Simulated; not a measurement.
# Pd2B4W4, PBE with spin-orbit coupling: a self-consistent calculation at fixed positions

Program: an electronic-structure code (development build), plane waves with its own PAW datasets. The cell is a known structure type with other elements put in, then strained and with its atoms displaced. It was generated, and needn't be a real material.

## Input

Lengths are in Å, energies in eV and positions fractional. Keys for the starting density, mixing and convergence are left out.

```yaml
crystal:
  lattice:
    - [5.842265, -0.029807, -0.05229]
    - [-0.029807, 5.86093, -0.024507]
    - [-0.028558, -0.013384, 2.975973]
  atoms:
    - { symbol: Pd, position: [0.996672, 0.006888, 0.979952] }
    - { symbol: Pd, position: [0.510125, 0.488665, 0.035263] }
    - { symbol: B, position: [0.389828, 0.905476, 0.984533] }
    - { symbol: B, position: [0.092655, 0.409549, 0.002197] }
    - { symbol: B, position: [0.638576, 0.124231, 0.020476] }
    - { symbol: B, position: [0.884863, 0.604181, 0.04131] }
    - { symbol: W, position: [0.181523, 0.700626, 0.460847] }
    - { symbol: W, position: [0.31239, 0.186448, 0.474023] }
    - { symbol: W, position: [0.803713, 0.304515, 0.504186] }
    - { symbol: W, position: [0.697725, 0.78757, 0.525528] }
kpoints:
  mp_grid: { grid: [3, 3, 6], shift: [0.0, 0.0, 0.5] }
magnetization:
  noncollinear: true
  spin_orbit: true
scf:
  occupations: { method: fermi_dirac }
hamiltonian:
  pseudopotentials: { kind: paw_fr }
  xc: pbe
basis:
  ecutwfc: 420
```

## Result

- Free energy: -56208.3897 eV per cell, -5620.8390 eV per atom (its zero depends on the PAW datasets)
- Energy extrapolated to zero smearing: -56208.3219 eV per cell
- Valence electrons: 104
- k-points at the start of the run: 27
- Spin: spinor wavefunctions, with every site's spin moment under 0.01 μB

Electrons near each atom are the smooth valence density's integral over a sphere (radii in Å: Pd 1.40, B 1.15, W 1.40). The spheres may overlap, only waves up to 11 Å⁻¹ are summed, and the values aren't ionic charges.

| Atom | Electrons |
|---|---|
| Pd 1 | 18.32 |
| Pd 2 | 18.31 |
| B 3 | 3.30 |
| B 4 | 3.40 |
| B 5 | 3.56 |
| B 6 | 3.69 |
| W 7 | 13.01 |
| W 8 | 12.95 |
| W 9 | 13.35 |
| W 10 | 13.07 |

Long-wave Fourier components of the smooth valence density, as its integral over the cell times exp(-iG·r), in electrons:

| h k l | d, Å | Re | Im |
|---|---|---|---|
| 0 1 0 | 5.861 | -0.44 | -1.28 |
| 1 0 0 | 5.841 | 0.97 | 2.61 |
| 1 -1 0 | 4.159 | 18.6 | -4.17 |
| 1 1 0 | 4.116 | 19.2 | -0.78 |
| 0 0 1 | 2.975 | -0.58 | -3.20 |
| 0 2 0 | 2.930 | 1.27 | -1.11 |
| 2 0 0 | 2.921 | 2.35 | -1.11 |
| 1 0 -1 | 2.671 | 3.15 | -2.32 |
| 0 1 -1 | 2.663 | 0.60 | -5.62 |
| 0 1 1 | 2.644 | -0.21 | 2.64 |
| 1 0 1 | 2.632 | -2.83 | 3.38 |
| 1 -2 0 | 2.630 | 11.1 | 1.09 |
| 2 -1 0 | 2.625 | -13.5 | 3.93 |
| 1 2 0 | 2.608 | -10.7 | -2.56 |

This state isn't known to be the ground state.
